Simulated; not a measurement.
# ErNFeO3Bi, r2SCAN: a self-consistent calculation at fixed positions

Program: an electronic-structure code (development build), plane waves with its own PAW datasets. The cell is a stack of two films. It was generated, and needn't be a real material.

## Input

Lengths are in Å, energies in eV and positions fractional. Keys for the starting density, mixing and convergence are left out.

```yaml
crystal:
  lattice:
    - [3.81816, 0.088798, 0.037567]
    - [-0.074473, -3.756292, 0.037579]
    - [0.076607, -0.076346, 7.475465]
  atoms:
    - { symbol: Er, position: [0.139948, 0.090558, 0.136334], spin: 3.0 }
    - { symbol: "N", position: [0.650395, 0.619154, 0.141944] }
    - { symbol: Fe, position: [0.59043, 0.012091, 0.508317], spin: 4.0 }
    - { symbol: O, position: [0.558961, 0.003767, 0.798731] }
    - { symbol: O, position: [0.559803, 0.476442, 0.500392] }
    - { symbol: O, position: [0.060101, 0.000915, 0.488599] }
    - { symbol: Bi, position: [0.062139, 0.512775, 0.800268] }
kpoints:
  mp_grid: { grid: [5, 5, 3], shift: [0.5, 0.0, 0.0] }
magnetization:
  spin_polarized: true
scf:
  occupations: { method: fermi_dirac }
hamiltonian:
  pseudopotentials: { kind: paw }
  xc: r2scan
basis:
  ecutwfc: 500
```

## Result

- Free energy: -31084.5007 eV per cell, -4440.6430 eV per atom (its zero depends on the PAW datasets)
- Energy extrapolated to zero smearing: -31084.4577 eV per cell
- Valence electrons: 76
- k-points at the start of the run: 38
- Spin: collinear
- Total spin moment of the cell: about 7.2 μB

Electrons near each atom are the smooth valence density's integral over a sphere (radii in Å: Er 1.40, N 1.02, Fe 1.40, O 0.95, Bi 1.40). The spheres may overlap, only waves up to 11 Å⁻¹ are summed, and the values aren't ionic charges. The spin moments are the program's own, from other spheres that don't overlap.

| Atom | Electrons | Spin moment, μB |
|---|---|---|
| Er 1 | 19.67 | 2.80 |
| N 2 | 4.50 | 0.43 |
| Fe 3 | 16.37 | 3.14 |
| O 4 | 5.52 | 0.16 |
| O 5 | 5.66 | 0.24 |
| O 6 | 5.68 | 0.16 |
| Bi 7 | 12.54 | -0.11 |

Long-wave Fourier components of the smooth valence density, as its integral over the cell times exp(-iG·r), in electrons:

| h k l | d, Å | Re | Im |
|---|---|---|---|
| 0 0 1 | 7.473 | -4.43 | -0.53 |
| 1 0 0 | 3.815 | 1.81 | -4.42 |
| 0 1 0 | 3.753 | 18.6 | -7.11 |
| 0 0 2 | 3.737 | 7.62 | -12.1 |
| 1 0 1 | 3.427 | 10.8 | -16.0 |
| 0 1 1 | 3.382 | -11.1 | -13.1 |
| 1 0 -1 | 3.370 | 21.6 | -9.57 |
| 0 1 -1 | 3.326 | -1.55 | 8.94 |
| 1 -1 0 | 2.735 | 3.43 | 0.24 |
| 1 0 2 | 2.698 | -17.8 | 3.86 |
| 0 1 2 | 2.676 | 5.91 | -12.3 |
| 1 0 -2 | 2.642 | -5.26 | 10.8 |
| 0 1 -2 | 2.621 | 16.4 | 9.65 |
| 1 1 0 | 2.619 | -9.08 | -7.45 |

This state isn't known to be the ground state. An open f shell has many self-consistent states, and a run often ends in a higher one.
